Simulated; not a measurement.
# HgLi2Cu2S5, PBE: a self-consistent calculation at fixed positions

Program: an electronic-structure code (development build), plane waves with its own PAW datasets. The cell is a known structure type with other elements put in, at an estimated volume. It was generated, and needn't be a real material.

## Input

Lengths are in Å, energies in eV and positions fractional. Keys for the starting density, mixing and convergence are left out.

```yaml
crystal:
  lattice:
    - [0.0, 3.814047, 0.0]
    - [6.283508, -1.907024, 0.0]
    - [-2.498215, 1.907024, -7.798618]
  atoms:
    - { symbol: Hg, position: [0.0, 0.0, 0.0] }
    - { symbol: Li, position: [0.17549, 0.65858, 0.3076] }
    - { symbol: Li, position: [0.82451, 0.34142, 0.6924] }
    - { symbol: Cu, position: [0.55513, 0.81054, 0.70028] }
    - { symbol: Cu, position: [0.44487, 0.18946, 0.29972] }
    - { symbol: S, position: [0.14893, 0.9839, 0.68604] }
    - { symbol: S, position: [0.85107, 0.0161, 0.31396] }
    - { symbol: S, position: [0.38445, 0.70392, 0.93502] }
    - { symbol: S, position: [0.61555, 0.29608, 0.06498] }
    - { symbol: S, position: [0.5, 0.5, 0.5] }
kpoints:
  mp_grid: { grid: [5, 3, 3], shift: [0.5, 0.0, 0.5] }
magnetization:
  spin_polarized: false
scf:
  occupations: { method: fermi_dirac }
  lower_state_search: "off"
hamiltonian:
  pseudopotentials: { kind: paw }
  xc: pbe
basis:
  ecutwfc: 420
```

## Result

- Free energy: -31984.8407 eV per cell, -3198.4841 eV per atom (its zero depends on the PAW datasets)
- Energy extrapolated to zero smearing: -31984.6770 eV per cell
- Valence electrons: 94
- k-points at the start of the run: 23
- Spin: not polarised

Electrons near each atom are the smooth valence density's integral over a sphere (radii in Å: Hg 1.40, Li 1.40, Cu 1.40, S 1.32). The spheres may overlap, only waves up to 11 Å⁻¹ are summed, and the values aren't ionic charges.

| Atom | Electrons |
|---|---|
| Hg 1 | 18.70 |
| Li 2 | 2.30 |
| Li 3 | 2.30 |
| Cu 4 | 19.10 |
| Cu 5 | 19.10 |
| S 6 | 5.38 |
| S 7 | 5.38 |
| S 8 | 5.27 |
| S 9 | 5.27 |
| S 10 | 5.45 |

Long-wave Fourier components of the smooth valence density, as its integral over the cell times exp(-iG·r), in electrons:

| h k l | d, Å | Re | Im |
|---|---|---|---|
| 0 0 1 | 7.799 | 5.70 | 0.00 |
| 0 1 0 | 5.984 | 29.8 | 0.00 |
| 0 1 -1 | 5.653 | 44.2 | 0.00 |
| 0 1 1 | 4.172 | -17.9 | 0.00 |
| 0 0 2 | 3.899 | -10.4 | 0.00 |
| 0 1 -2 | 3.848 | -13.9 | 0.00 |
| 1 0 0 | 3.614 | -17.8 | 0.00 |
| 1 -1 1 | 3.614 | -17.8 | 0.00 |
| 1 -1 0 | 3.469 | 12.9 | 0.00 |
| 1 0 1 | 3.469 | 12.9 | 0.00 |
| 0 2 -1 | 3.131 | 33.0 | 0.00 |
| 1 0 -1 | 3.117 | 25.3 | 0.00 |
| 1 -1 2 | 3.117 | 25.3 | 0.00 |
| 0 2 0 | 2.992 | -6.73 | 0.00 |

This state isn't known to be the ground state.
